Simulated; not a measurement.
# Mn3Rh3As3, r2SCAN: a self-consistent calculation at fixed positions

Program: an electronic-structure code (development build), plane waves with its own PAW datasets. The cell is a known structure type with other elements put in, at an estimated volume. It was generated, and needn't be a real material.

## Input

Lengths are in Å, energies in eV and positions fractional. Keys for the starting density, mixing and convergence are left out.

```yaml
crystal:
  lattice:
    - [6.415183, 0.0, 0.0]
    - [-3.207592, 5.555713, 0.0]
    - [0.0, 0.0, 3.558357]
  atoms:
    - { symbol: Mn, position: [0.594, 0.0, 0.5] }
    - { symbol: Mn, position: [0.406, 0.406, 0.5] }
    - { symbol: Mn, position: [0.0, 0.594, 0.5] }
    - { symbol: Rh, position: [0.257, 0.0, 0.0] }
    - { symbol: Rh, position: [0.743, 0.743, 0.0] }
    - { symbol: Rh, position: [0.0, 0.257, 0.0] }
    - { symbol: As, position: [0.0, 0.0, 0.5] }
    - { symbol: As, position: [0.3333, 0.6667, 0.0] }
    - { symbol: As, position: [0.6667, 0.3333, 0.0] }
kpoints:
  mp_grid: { grid: [3, 3, 5], shift: [0.0, 0.0, 0.5] }
magnetization:
  spin_polarized: false
scf:
  occupations: { method: fermi_dirac }
  lower_state_search: "off"
hamiltonian:
  pseudopotentials: { kind: paw }
  xc: r2scan
basis:
  ecutwfc: 500
```

## Result

- Free energy: -45549.9414 eV per cell, -5061.1046 eV per atom (its zero depends on the PAW datasets)
- Energy extrapolated to zero smearing: -45549.7002 eV per cell
- Valence electrons: 141
- k-points at the start of the run: 12
- Spin: not polarised

Electrons near each atom are the smooth valence density's integral over a sphere (radii in Å: Mn 1.40, Rh 1.40, As 1.40). The spheres may overlap, only waves up to 11 Å⁻¹ are summed, and the values aren't ionic charges.

| Atom | Electrons |
|---|---|
| Mn 1 | 14.43 |
| Mn 2 | 14.43 |
| Mn 3 | 14.43 |
| Rh 4 | 16.63 |
| Rh 5 | 16.63 |
| Rh 6 | 16.63 |
| As 7 | 14.86 |
| As 8 | 14.56 |
| As 9 | 14.56 |

Long-wave Fourier components of the smooth valence density, as its integral over the cell times exp(-iG·r), in electrons:

| h k l | d, Å | Re | Im |
|---|---|---|---|
| 1 0 0 | 5.556 | 4.62 | 0.00 |
| 0 1 0 | 5.556 | 4.62 | 0.00 |
| 1 -1 0 | 5.556 | 4.61 | 0.00 |
| 0 0 1 | 3.558 | 13.2 | 0.00 |
| 1 1 0 | 3.208 | 5.15 | -1.54 |
| 1 -2 0 | 3.208 | 5.15 | -1.54 |
| 2 -1 0 | 3.208 | 5.15 | 1.54 |
| 0 1 1 | 2.996 | -3.43 | 0.00 |
| 0 1 -1 | 2.996 | -3.43 | 0.00 |
| 1 0 1 | 2.996 | -3.43 | 0.00 |
| 1 0 -1 | 2.996 | -3.43 | 0.00 |
| 1 -1 1 | 2.996 | -3.44 | 0.00 |
| 1 -1 -1 | 2.996 | -3.44 | 0.00 |
| 2 0 0 | 2.778 | 7.40 | 0.00 |

This state isn't known to be the ground state.
